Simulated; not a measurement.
# Ni2CaSi2, PBE +U: a self-consistent calculation at fixed positions

Program: an electronic-structure code (development build), plane waves with its own PAW datasets. The cell is a known structure type with other elements put in, at an estimated volume. It was generated, and needn't be a real material.

## Input

Lengths are in Å, energies in eV and positions fractional. Keys for the starting density, mixing and convergence are left out.

```yaml
crystal:
  lattice:
    - [0.0, 3.89697027, 0.0]
    - [3.89697027, 0.0, 0.0]
    - [1.94848464, 1.94848464, -4.62498362]
  atoms:
    - { symbol: Ni, position: [0.75, 0.25, 0.5], spin: 2, spin_axis: [0.36193, 0.36193, -0.85908] }
    - { symbol: Ni, position: [0.25, 0.75, 0.5], spin: -2, spin_axis: [0.36193, 0.36193, -0.85908] }
    - { symbol: Ca, position: [0.0, 0.0, 0.0] }
    - { symbol: Si, position: [0.371, 0.371, 0.258] }
    - { symbol: Si, position: [0.629, 0.629, 0.742] }
kpoints:
  mp_grid: { grid: [5, 5, 4], shift: [0.0, 0.0, 0.0] }
magnetization:
  noncollinear: true
  spin_orbit: false
scf:
  occupations: { method: methfessel_paxton, width: 0.0384 }
hamiltonian:
  pseudopotentials: { kind: paw }
  xc: pbe
  hubbard:
    projectors: all-electron-ortho-atomic
    sites: [{ species: Ni, l: d, u_eff: 3.27 }]
basis:
  ecutwfc: 420
```

## Result

- Free energy: -14767.9244 eV per cell, -2953.5849 eV per atom (its zero depends on the PAW datasets)
- Energy extrapolated to zero smearing: -14767.9244 eV per cell
- Valence electrons: 54
- k-points at the start of the run: 60
- Spin: spinor wavefunctions, with every site's spin moment under 0.01 μB

Electrons near each atom are the smooth valence density's integral over a sphere (radii in Å: Ni 1.38, Ca 1.40, Si 1.40). The spheres may overlap, only waves up to 11 Å⁻¹ are summed, and the values aren't ionic charges.

| Atom | Electrons |
|---|---|
| Ni 1 | 18.26 |
| Ni 2 | 18.26 |
| Ca 3 | 8.66 |
| Si 4 | 3.87 |
| Si 5 | 3.87 |

Eigenvalues of the Hubbard occupation matrices (spin and orbital together):

- Ni 1 3d: 0.89 0.89 0.90 0.90 0.90 0.90 0.91 0.91 0.92 0.92
- Ni 2 3d: 0.89 0.89 0.90 0.90 0.90 0.90 0.91 0.91 0.92 0.92

Long-wave Fourier components of the smooth valence density, as its integral over the cell times exp(-iG·r), in electrons:

| h k l | d, Å | Re | Im |
|---|---|---|---|
| 0 0 1 | 4.625 | -24.5 | 0.00 |
| 0 1 0 | 3.591 | 4.21 | 0.00 |
| 1 0 0 | 3.591 | 4.21 | 0.00 |
| 0 1 1 | 3.591 | 4.21 | 0.00 |
| 1 0 1 | 3.591 | 4.21 | 0.00 |
| 1 -1 0 | 2.756 | -19.3 | 0.00 |
| 1 1 1 | 2.756 | -19.3 | 0.00 |
| 0 1 -1 | 2.418 | 5.24 | 0.00 |
| 1 0 -1 | 2.418 | 5.24 | 0.00 |
| 0 1 2 | 2.418 | 5.24 | 0.00 |
| 1 0 2 | 2.418 | 5.24 | 0.00 |
| 1 1 0 | 2.367 | 28.2 | 0.00 |
| 1 -1 1 | 2.367 | 28.2 | 0.00 |
| 1 -1 -1 | 2.367 | 28.2 | 0.00 |

This state isn't known to be the ground state.
